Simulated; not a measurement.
# Ag2K4C8, a composed functional: a self-consistent calculation at fixed positions

Program: an electronic-structure code (development build), plane waves with its own PAW datasets. The cell is a known structure type with other elements put in, at an estimated volume. It was generated, and needn't be a real material.

## Input

Lengths are in Å, energies in eV and positions fractional. Keys for the starting density, mixing and convergence are left out.

```yaml
crystal:
  lattice:
    - [5.953697, 0.0, 0.0]
    - [2.976848, -6.082748, 0.0]
    - [0.0, 0.0, -6.198317]
  atoms:
    - { symbol: Ag, position: [0.5, 0.0, 0.5] }
    - { symbol: Ag, position: [0.0, 0.0, 0.0] }
    - { symbol: K, position: [0.14307, 0.71386, 0.481] }
    - { symbol: K, position: [0.35693, 0.28614, 0.981] }
    - { symbol: K, position: [0.85693, 0.28614, 0.519] }
    - { symbol: K, position: [0.64307, 0.71386, 0.019] }
    - { symbol: C, position: [0.6611, 0.6778, 0.4301] }
    - { symbol: C, position: [0.8389, 0.3222, 0.9301] }
    - { symbol: C, position: [0.3389, 0.3222, 0.5699] }
    - { symbol: C, position: [0.1611, 0.6778, 0.0699] }
    - { symbol: C, position: [0.2782, 0.9436, 0.75] }
    - { symbol: C, position: [0.2218, 0.0564, 0.25] }
    - { symbol: C, position: [0.7218, 0.0564, 0.25] }
    - { symbol: C, position: [0.7782, 0.9436, 0.75] }
kpoints:
  mp_grid: { grid: [4, 3, 3], shift: [0.0, 0.0, 0.5] }
magnetization:
  spin_polarized: false
scf:
  occupations: { method: fermi_dirac }
  lower_state_search: "off"
hamiltonian:
  pseudopotentials: { kind: paw }
  xc: { exchange: r2scan, correlation: pbesol }
basis:
  ecutwfc: 500
```

## Result

- Free energy: -23384.4329 eV per cell, -1670.3166 eV per atom (its zero depends on the PAW datasets)
- Energy extrapolated to zero smearing: -23384.1760 eV per cell
- Valence electrons: 106
- k-points at the start of the run: 14
- Spin: not polarised

Electrons near each atom are the smooth valence density's integral over a sphere (radii in Å: Ag 1.40, K 1.40, C 1.06). The spheres may overlap, only waves up to 11 Å⁻¹ are summed, and the values aren't ionic charges.

| Atom | Electrons |
|---|---|
| Ag 1 | 18.77 |
| Ag 2 | 18.77 |
| K 3 | 8.04 |
| K 4 | 8.04 |
| K 5 | 8.04 |
| K 6 | 8.04 |
| C 7 | 3.31 |
| C 8 | 3.31 |
| C 9 | 3.31 |
| C 10 | 3.31 |
| C 11 | 3.31 |
| C 12 | 3.31 |
| C 13 | 3.31 |
| C 14 | 3.31 |

Long-wave Fourier components of the smooth valence density, as its integral over the cell times exp(-iG·r), in electrons:

| h k l | d, Å | Re | Im |
|---|---|---|---|
| 0 1 0 | 6.083 | 33.9 | 0.00 |
| 0 1 1 | 4.341 | 3.49 | 0.00 |
| 0 1 -1 | 4.341 | -3.49 | 0.00 |
| 1 0 1 | 4.049 | 19.6 | 0.00 |
| 1 0 -1 | 4.049 | 19.6 | 0.00 |
| 1 1 1 | 4.049 | 19.6 | 0.00 |
| 1 1 -1 | 4.049 | 19.6 | 0.00 |
| 0 0 2 | 3.099 | 42.4 | 0.00 |
| 0 2 0 | 3.041 | 8.19 | 0.00 |
| 2 1 0 | 2.977 | 44.8 | 0.00 |
| 1 2 1 | 2.948 | 34.6 | 0.00 |
| 1 2 -1 | 2.948 | 34.6 | 0.00 |
| 1 -1 1 | 2.948 | 34.6 | 0.00 |
| 1 -1 -1 | 2.948 | 34.6 | 0.00 |

This state isn't known to be the ground state.
